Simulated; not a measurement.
# O2Ga, a composed functional: a self-consistent calculation at fixed positions

Program: an electronic-structure code (development build), plane waves with its own PAW datasets. The cell is a crystal's, with a point defect. It was generated, and needn't be a real material.

## Input

Lengths are in Å, energies in eV and positions fractional. Keys for the starting density, mixing and convergence are left out.

```yaml
crystal:
  lattice:
    - [2.897087, -0.002164, -0.032939]
    - [-1.450418, 2.579151, 0.014194]
    - [-1.503725, 0.856087, 4.88402]
  atoms:
    - { symbol: O, position: [0.25507, 0.686554, 0.727494] }
    - { symbol: O, position: [0.787659, 0.258657, 0.26676] }
    - { symbol: Ga, position: [0.459319, 0.385195, 0.496923] }
kpoints:
  mp_grid: { grid: [7, 7, 4], shift: [0.5, 0.0, 0.0] }
magnetization:
  spin_polarized: false
scf:
  occupations: { method: fermi_dirac }
  lower_state_search: "off"
hamiltonian:
  pseudopotentials: { kind: paw }
  xc: { exchange: { rpbe: 0.74, b88: 0.26 }, correlation: lyp }
basis:
  ecutwfc: 420
```

## Result

- Free energy: -4926.9559 eV per cell, -1642.3186 eV per atom (its zero depends on the PAW datasets)
- Energy extrapolated to zero smearing: -4926.8788 eV per cell
- Valence electrons: 25
- k-points at the start of the run: 99
- Spin: not polarised

Electrons near each atom are the smooth valence density's integral over a sphere (radii in Å: O 0.95, Ga 1.40). The spheres may overlap, only waves up to 11 Å⁻¹ are summed, and the values aren't ionic charges.

| Atom | Electrons |
|---|---|
| O 1 | 5.55 |
| O 2 | 5.58 |
| Ga 3 | 12.84 |

Long-wave Fourier components of the smooth valence density, as its integral over the cell times exp(-iG·r), in electrons:

| h k l | d, Å | Re | Im |
|---|---|---|---|
| 0 0 1 | 4.867 | -12.1 | -0.24 |
| 0 1 0 | 2.540 | -7.88 | -5.74 |
| 1 -1 -1 | 2.498 | -5.37 | 3.17 |
| 1 0 0 | 2.478 | -7.02 | -2.15 |
| 0 0 2 | 2.434 | 0.80 | 0.05 |
| 0 1 1 | 2.430 | -1.01 | 4.08 |
| 1 0 -1 | 2.401 | 0.40 | 2.99 |
| 1 -1 0 | 2.374 | 0.10 | -1.35 |
| 0 1 -1 | 2.108 | 11.8 | 5.69 |
| 1 -1 -2 | 2.096 | 11.9 | -5.49 |
| 1 0 1 | 2.056 | 12.9 | 1.25 |
| 0 1 2 | 1.931 | -2.31 | -4.16 |
| 1 0 -2 | 1.929 | -5.79 | -1.64 |
| 1 -1 1 | 1.893 | -5.99 | 2.89 |

This state isn't known to be the ground state.
